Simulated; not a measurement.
# Y4Si8Rh8, r2SCAN: a self-consistent calculation at fixed positions

Program: an electronic-structure code (development build), plane waves with its own PAW datasets. The cell is disordered. It was generated, and needn't be a real material.

## Input

Lengths are in Å, energies in eV and positions fractional. Keys for the starting density, mixing and convergence are left out.

```yaml
crystal:
  lattice:
    - [6.458952, -2.213042, -0.538932]
    - [0.475481, 6.858958, -0.337906]
    - [0.003548, 0.315455, 7.165094]
  atoms:
    - { symbol: "Y", position: [0.173945, 0.488166, 0.380944] }
    - { symbol: "Y", position: [0.547448, 0.772678, 0.655061] }
    - { symbol: "Y", position: [0.958191, 0.990348, 0.23837] }
    - { symbol: "Y", position: [0.312747, 0.735671, 0.011285] }
    - { symbol: Si, position: [0.857681, 0.59305, 0.208853] }
    - { symbol: Si, position: [0.174559, 0.446083, 0.749102] }
    - { symbol: Si, position: [0.793477, 0.338187, 0.808758] }
    - { symbol: Si, position: [0.041973, 0.257265, 0.973779] }
    - { symbol: Si, position: [0.752786, 0.034222, 0.915246] }
    - { symbol: Si, position: [0.44947, 0.087161, 0.863364] }
    - { symbol: Si, position: [0.694292, 0.582268, 0.931766] }
    - { symbol: Si, position: [0.5604, 0.627364, 0.275754] }
    - { symbol: Rh, position: [0.393386, 0.359551, 0.056667] }
    - { symbol: Rh, position: [0.693915, 0.15896, 0.521432] }
    - { symbol: Rh, position: [0.473722, 0.357587, 0.662687] }
    - { symbol: Rh, position: [0.802013, 0.54182, 0.528382] }
    - { symbol: Rh, position: [0.610179, 0.134117, 0.172247] }
    - { symbol: Rh, position: [0.967051, 0.834092, 0.833322] }
    - { symbol: Rh, position: [0.156628, 0.073165, 0.604165] }
    - { symbol: Rh, position: [0.339299, 0.930363, 0.363337] }
kpoints:
  mp_grid: { grid: [3, 3, 3], shift: [0.0, 0.5, 0.0] }
magnetization:
  spin_polarized: false
scf:
  occupations: { method: fermi_dirac }
  lower_state_search: "off"
hamiltonian:
  pseudopotentials: { kind: paw }
  xc: r2scan
basis:
  ecutwfc: 500
```

## Result

- Free energy: -71872.6800 eV per cell, -3593.6340 eV per atom (its zero depends on the PAW datasets)
- Energy extrapolated to zero smearing: -71872.4650 eV per cell
- Valence electrons: 212
- k-points at the start of the run: 14
- Spin: not polarised

Electrons near each atom are the smooth valence density's integral over a sphere (radii in Å: Y 1.40, Si 1.40, Rh 1.40). The spheres may overlap, only waves up to 11 Å⁻¹ are summed, and the values aren't ionic charges.

| Atom | Electrons |
|---|---|
| Y 1 | 9.08 |
| Y 2 | 9.26 |
| Y 3 | 9.14 |
| Y 4 | 9.23 |
| Si 5 | 3.92 |
| Si 6 | 3.80 |
| Si 7 | 4.46 |
| Si 8 | 4.15 |
| Si 9 | 4.46 |
| Si 10 | 4.09 |
| Si 11 | 4.13 |
| Si 12 | 3.77 |
| Rh 13 | 16.70 |
| Rh 14 | 16.50 |
| Rh 15 | 16.83 |
| Rh 16 | 16.55 |
| Rh 17 | 16.62 |
| Rh 18 | 16.47 |
| Rh 19 | 16.32 |
| Rh 20 | 16.38 |

Long-wave Fourier components of the smooth valence density, as its integral over the cell times exp(-iG·r), in electrons:

| h k l | d, Å | Re | Im |
|---|---|---|---|
| 0 0 1 | 7.138 | -21.5 | 7.34 |
| 0 1 0 | 6.657 | 13.8 | -16.7 |
| 1 0 0 | 6.595 | -22.9 | 0.58 |
| 1 -1 0 | 5.426 | 4.10 | -29.0 |
| 1 0 -1 | 5.096 | 3.79 | -18.2 |
| 0 1 -1 | 4.942 | 1.18 | 15.9 |
| 0 1 1 | 4.798 | -6.47 | -2.85 |
| 1 0 1 | 4.626 | -7.66 | -0.60 |
| 1 -1 -1 | 4.440 | 0.56 | -17.4 |
| 1 -1 1 | 4.209 | 24.2 | 40.4 |
| 1 1 0 | 4.183 | 14.1 | 19.4 |
| 1 1 -1 | 3.742 | 4.25 | 28.1 |
| 0 0 2 | 3.569 | 10.9 | -21.4 |
| 1 1 1 | 3.489 | 9.26 | 34.4 |

This state isn't known to be the ground state.
